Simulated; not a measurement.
# F4Au2Sb2, PBE: a self-consistent calculation at fixed positions

Program: an electronic-structure code (development build), plane waves with its own PAW datasets. The cell is a known structure type with other elements put in, then strained and with its atoms displaced. It was generated, and needn't be a real material.

## Input

Lengths are in Å, energies in eV and positions fractional. Keys for the starting density, mixing and convergence are left out.

```yaml
crystal:
  lattice:
    - [1.760289, 3.021643, 0.001254]
    - [-1.726289, 3.002012, -0.015164]
    - [0.061658, -0.030162, 13.071899]
  atoms:
    - { symbol: F, position: [0.298624, 0.323097, 0.080121] }
    - { symbol: F, position: [0.708362, 0.607664, 0.585579] }
    - { symbol: F, position: [0.313697, 0.415757, 0.418326] }
    - { symbol: F, position: [0.736005, 0.608354, 0.910595] }
    - { symbol: Au, position: [0.317862, 0.361655, 0.2483] }
    - { symbol: Au, position: [0.679032, 0.654436, 0.745019] }
    - { symbol: Sb, position: [0.959193, 0.059544, 0.998543] }
    - { symbol: Sb, position: [0.013911, 0.927148, 0.493429] }
kpoints:
  mp_grid: { grid: [6, 6, 2], shift: [0.0, 0.0, 0.0] }
magnetization:
  spin_polarized: false
scf:
  occupations: { method: fermi_dirac }
  lower_state_search: "off"
hamiltonian:
  pseudopotentials: { kind: paw }
  xc: pbe
basis:
  ecutwfc: 420
```

## Result

- Free energy: -42491.3457 eV per cell, -5311.4182 eV per atom (its zero depends on the PAW datasets)
- Energy extrapolated to zero smearing: -42491.3025 eV per cell
- Valence electrons: 96
- k-points at the start of the run: 40
- Spin: not polarised

Electrons near each atom are the smooth valence density's integral over a sphere (radii in Å: F 0.96, Au 1.40, Sb 1.40). The spheres may overlap, only waves up to 11 Å⁻¹ are summed, and the values aren't ionic charges.

| Atom | Electrons |
|---|---|
| F 1 | 6.74 |
| F 2 | 6.73 |
| F 3 | 6.84 |
| F 4 | 6.75 |
| Au 5 | 17.66 |
| Au 6 | 17.71 |
| Sb 7 | 13.10 |
| Sb 8 | 13.37 |

Long-wave Fourier components of the smooth valence density, as its integral over the cell times exp(-iG·r), in electrons:

| h k l | d, Å | Re | Im |
|---|---|---|---|
| 0 0 1 | 13.071 | -0.42 | 0.01 |
| 0 0 2 | 6.536 | 4.69 | 0.07 |
| 0 0 3 | 4.357 | 0.72 | -0.99 |
| 0 0 4 | 3.268 | 32.4 | 3.57 |
| 1 0 0 | 3.032 | 1.81 | 1.81 |
| 1 1 0 | 3.012 | -3.65 | 2.25 |
| 0 1 0 | 3.003 | -13.4 | 0.61 |
| 1 0 1 | 2.958 | -30.3 | 2.73 |
| 1 0 -1 | 2.950 | 32.3 | 1.98 |
| 1 1 -1 | 2.938 | -32.4 | -2.98 |
| 0 1 -1 | 2.933 | 27.5 | -8.86 |
| 1 1 1 | 2.932 | 26.9 | -6.09 |
| 0 1 1 | 2.920 | -22.7 | -9.31 |
| 1 0 2 | 2.757 | 22.6 | 2.54 |

This state isn't known to be the ground state.
